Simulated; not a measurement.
# Cu2O4Cr2, r2SCAN +U: a self-consistent calculation at fixed positions

Program: an electronic-structure code (development build), plane waves with its own PAW datasets. The cell matches entry 8104065 of the Crystallography Open Database, at 1.012 times its volume per atom.

## Input

Lengths are in Å, energies in eV and positions fractional. Keys for the starting density, mixing and convergence are left out.

```yaml
crystal:
  lattice:
    - [2.98557609, 0.0, 0.0]
    - [-1.49278805, 2.58558519, 0.0]
    - [0.0, 0.0, 11.44437373]
  atoms:
    - { symbol: Cu, position: [0.3333, 0.6667, 0.25] }
    - { symbol: Cu, position: [0.6666, 0.3333, 0.75] }
    - { symbol: O, position: [0.3333, 0.6667, 0.0881] }
    - { symbol: O, position: [0.6666, 0.3333, 0.5881] }
    - { symbol: O, position: [0.3333, 0.6667, 0.4119] }
    - { symbol: O, position: [0.6667, 0.3334, 0.9119] }
    - { symbol: Cr, position: [0.0, 0.0, 0.0] }
    - { symbol: Cr, position: [0.0, 0.0, 0.5] }
kpoints:
  mp_grid: { grid: [7, 7, 2], shift: [0.0, 0.0, 0.0] }
magnetization:
  spin_polarized: true
scf:
  occupations: { method: fermi_dirac }
hamiltonian:
  pseudopotentials: { kind: paw }
  xc: r2scan
  hubbard:
    projectors: all-electron-ortho-atomic
    sites:
      - { species: Cr, l: d, u_eff: 3.45 }
      - { species: Cu, l: d, u_eff: 3.12 }
total_charge: -1
basis:
  ecutwfc: 500
```

## Result

- Free energy: -22288.0329 eV per cell, -2786.0041 eV per atom (its zero depends on the PAW datasets)
- Energy extrapolated to zero smearing: -22288.0002 eV per cell
- Valence electrons: 91
- k-points at the start of the run: 50
- Spin: collinear
- Total spin moment of the cell: about 7.0 μB

Electrons near each atom are the smooth valence density's integral over a sphere (radii in Å: Cu 1.40, O 0.95, Cr 1.40). The spheres may overlap, only waves up to 11 Å⁻¹ are summed, and the values aren't ionic charges. The spin moments are the program's own, from other spheres that don't overlap.

| Atom | Electrons | Spin moment, μB |
|---|---|---|
| Cu 1 | 19.08 | 0.05 |
| Cu 2 | 19.08 | 0.05 |
| O 3 | 5.86 | -0.02 |
| O 4 | 5.85 | -0.02 |
| O 5 | 5.85 | -0.02 |
| O 6 | 5.86 | -0.02 |
| Cr 7 | 14.10 | 2.75 |
| Cr 8 | 14.10 | 2.75 |

Long-wave Fourier components of the smooth valence density, as its integral over the cell times exp(-iG·r), in electrons:

| h k l | d, Å | Re | Im |
|---|---|---|---|
| 0 0 2 | 5.722 | -0.59 | 0.00 |
| 0 0 4 | 2.861 | 36.3 | 0.00 |
| 0 1 0 | 2.586 | -4.79 | 0.00 |
| 1 -1 0 | 2.586 | -4.79 | -0.01 |
| 1 0 0 | 2.586 | -4.79 | -0.01 |
| 0 1 1 | 2.522 | 30.3 | 0.00 |
| 0 1 -1 | 2.522 | -30.3 | 0.00 |
| 1 -1 1 | 2.522 | 30.3 | 0.01 |
| 1 -1 -1 | 2.522 | -30.3 | -0.01 |
| 1 0 1 | 2.522 | -30.3 | -0.01 |
| 1 0 -1 | 2.522 | 30.3 | 0.01 |
| 0 1 2 | 2.356 | 25.1 | 0.00 |
| 0 1 -2 | 2.356 | 25.1 | 0.00 |
| 1 -1 2 | 2.356 | 25.1 | 0.00 |

This state isn't known to be the ground state.
